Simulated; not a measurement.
# Pt4Sr2Zn8, revPBE: a self-consistent calculation at fixed positions

Program: an electronic-structure code (development build), plane waves with its own PAW datasets. The cell is a known structure type with other elements put in, then strained and with its atoms displaced. It was generated, and needn't be a real material.

## Input

Lengths are in Å, energies in eV and positions fractional. Keys for the starting density, mixing and convergence are left out.

```yaml
crystal:
  lattice:
    - [7.660647, -0.024408, 0.009186]
    - [-0.024408, 7.703245, -0.098435]
    - [0.004999, -0.053571, 3.933907]
  atoms:
    - { symbol: Pt, position: [0.29988, 0.263814, 0.959459] }
    - { symbol: Pt, position: [0.208961, 0.77037, 0.518834] }
    - { symbol: Pt, position: [0.741722, 0.724892, 0.015957] }
    - { symbol: Pt, position: [0.752597, 0.234257, 0.423661] }
    - { symbol: Sr, position: [0.027889, 0.979851, 0.006736] }
    - { symbol: Sr, position: [0.499538, 0.505254, 0.542719] }
    - { symbol: Zn, position: [0.82525, 0.41554, 0.948654] }
    - { symbol: Zn, position: [0.102217, 0.332663, 0.479507] }
    - { symbol: Zn, position: [0.165597, 0.6228, 0.019859] }
    - { symbol: Zn, position: [0.912343, 0.647474, 0.43554] }
    - { symbol: Zn, position: [0.350993, 0.092444, 0.482913] }
    - { symbol: Zn, position: [0.602446, 0.147254, 0.038752] }
    - { symbol: Zn, position: [0.678495, 0.889372, 0.478315] }
    - { symbol: Zn, position: [0.412271, 0.822146, 0.002878] }
kpoints:
  mp_grid: { grid: [3, 3, 5], shift: [0.5, 0.5, 0.0] }
magnetization:
  spin_polarized: false
scf:
  occupations: { method: fermi_dirac, width: 0.0571 }
  lower_state_search: "off"
hamiltonian:
  pseudopotentials: { kind: paw }
  xc: revpbe
basis:
  ecutwfc: 420
```

## Result

- Free energy: -83814.0054 eV per cell, -5986.7147 eV per atom (its zero depends on the PAW datasets)
- Energy extrapolated to zero smearing: -83813.9725 eV per cell
- Valence electrons: 188
- k-points at the start of the run: 23
- Spin: not polarised

Electrons near each atom are the smooth valence density's integral over a sphere (radii in Å: Pt 1.40, Sr 1.40, Zn 1.40). The spheres may overlap, only waves up to 11 Å⁻¹ are summed, and the values aren't ionic charges.

| Atom | Electrons |
|---|---|
| Pt 1 | 17.29 |
| Pt 2 | 17.42 |
| Pt 3 | 17.44 |
| Pt 4 | 17.45 |
| Sr 5 | 8.23 |
| Sr 6 | 8.21 |
| Zn 7 | 11.60 |
| Zn 8 | 11.36 |
| Zn 9 | 11.89 |
| Zn 10 | 11.89 |
| Zn 11 | 11.68 |
| Zn 12 | 12.29 |
| Zn 13 | 11.70 |
| Zn 14 | 11.52 |

Long-wave Fourier components of the smooth valence density, as its integral over the cell times exp(-iG·r), in electrons:

| h k l | d, Å | Re | Im |
|---|---|---|---|
| 0 1 0 | 7.701 | -0.72 | 4.71 |
| 1 0 0 | 7.660 | -2.34 | 1.19 |
| 1 -1 0 | 5.448 | -20.4 | -11.6 |
| 1 1 0 | 5.414 | -18.5 | 5.57 |
| 0 0 1 | 3.933 | 1.47 | -9.19 |
| 0 2 0 | 3.850 | -45.1 | -3.12 |
| 2 0 0 | 3.830 | -41.8 | -1.97 |
| 0 1 -1 | 3.541 | -4.35 | 7.18 |
| 1 0 1 | 3.502 | 2.30 | -1.06 |
| 1 0 -1 | 3.495 | -18.9 | 4.03 |
| 0 1 1 | 3.466 | -4.50 | -1.36 |
| 1 -2 0 | 3.449 | 0.99 | 1.70 |
| 2 -1 0 | 3.438 | -4.78 | -4.61 |
| 1 2 0 | 3.432 | 1.15 | 5.29 |

This state isn't known to be the ground state.
